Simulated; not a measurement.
# Ce2Ru4, PBE: a self-consistent calculation at fixed positions

Program: an electronic-structure code (development build), plane waves with its own PAW datasets. The cell matches entry 1541239 of the Crystallography Open Database, at 1.018 times its volume per atom.

## Input

Lengths are in Å, energies in eV and positions fractional. Keys for the starting density, mixing and convergence are left out.

```yaml
crystal:
  lattice:
    - [0.0, 3.82323461, 3.82323461]
    - [3.82323461, 0.0, 3.82323461]
    - [3.82323461, 3.82323461, 0.0]
  atoms:
    - { symbol: Ce, position: [0.0, 0.0, 0.0] }
    - { symbol: Ce, position: [0.25, 0.25, 0.25] }
    - { symbol: Ru, position: [0.625, 0.625, 0.625] }
    - { symbol: Ru, position: [0.125, 0.625, 0.625] }
    - { symbol: Ru, position: [0.625, 0.625, 0.125] }
    - { symbol: Ru, position: [0.625, 0.125, 0.625] }
kpoints:
  mp_grid: { grid: [4, 4, 4], shift: [0.0, 0.0, 0.0] }
magnetization:
  spin_polarized: true
scf:
  occupations: { method: gaussian, width: 0.2118 }
hamiltonian:
  pseudopotentials: { kind: paw }
  xc: pbe
basis:
  ecutwfc: 420
```

## Result

- Free energy: -36667.4770 eV per cell, -6111.2462 eV per atom (its zero depends on the PAW datasets)
- Energy extrapolated to zero smearing: -36667.3754 eV per cell
- Valence electrons: 88
- k-points at the start of the run: 8
- Spin: collinear, with every site's spin moment under 0.01 μB

Electrons near each atom are the smooth valence density's integral over a sphere (radii in Å: Ce 1.40, Ru 1.40). The spheres may overlap, only waves up to 11 Å⁻¹ are summed, and the values aren't ionic charges.

| Atom | Electrons |
|---|---|
| Ce 1 | 9.46 |
| Ce 2 | 9.46 |
| Ru 3 | 15.19 |
| Ru 4 | 15.19 |
| Ru 5 | 15.19 |
| Ru 6 | 15.19 |

Long-wave Fourier components of the smooth valence density, as its integral over the cell times exp(-iG·r), in electrons:

| h k l | d, Å | Re | Im |
|---|---|---|---|
| 0 0 1 | 4.415 | -10.3 | 10.3 |
| 0 1 0 | 4.415 | -10.3 | 10.3 |
| 1 0 0 | 4.415 | -10.3 | 10.3 |
| 1 1 1 | 4.415 | -10.3 | -10.3 |
| 1 2 1 | 2.703 | 7.32 | 0.00 |
| 2 1 1 | 2.703 | 7.32 | 0.00 |
| 0 1 -1 | 2.703 | 7.32 | 0.00 |
| 1 0 -1 | 2.703 | 7.32 | 0.00 |
| 1 1 2 | 2.703 | 7.32 | 0.00 |
| 1 -1 0 | 2.703 | 7.32 | 0.00 |
| 0 1 2 | 2.305 | 12.6 | 12.6 |
| 0 2 1 | 2.305 | 12.6 | 12.6 |
| 1 0 2 | 2.305 | 12.6 | 12.6 |
| 1 1 -1 | 2.305 | 12.6 | -12.6 |

This state isn't known to be the ground state. An open f shell has many self-consistent states, and a run often ends in a higher one.
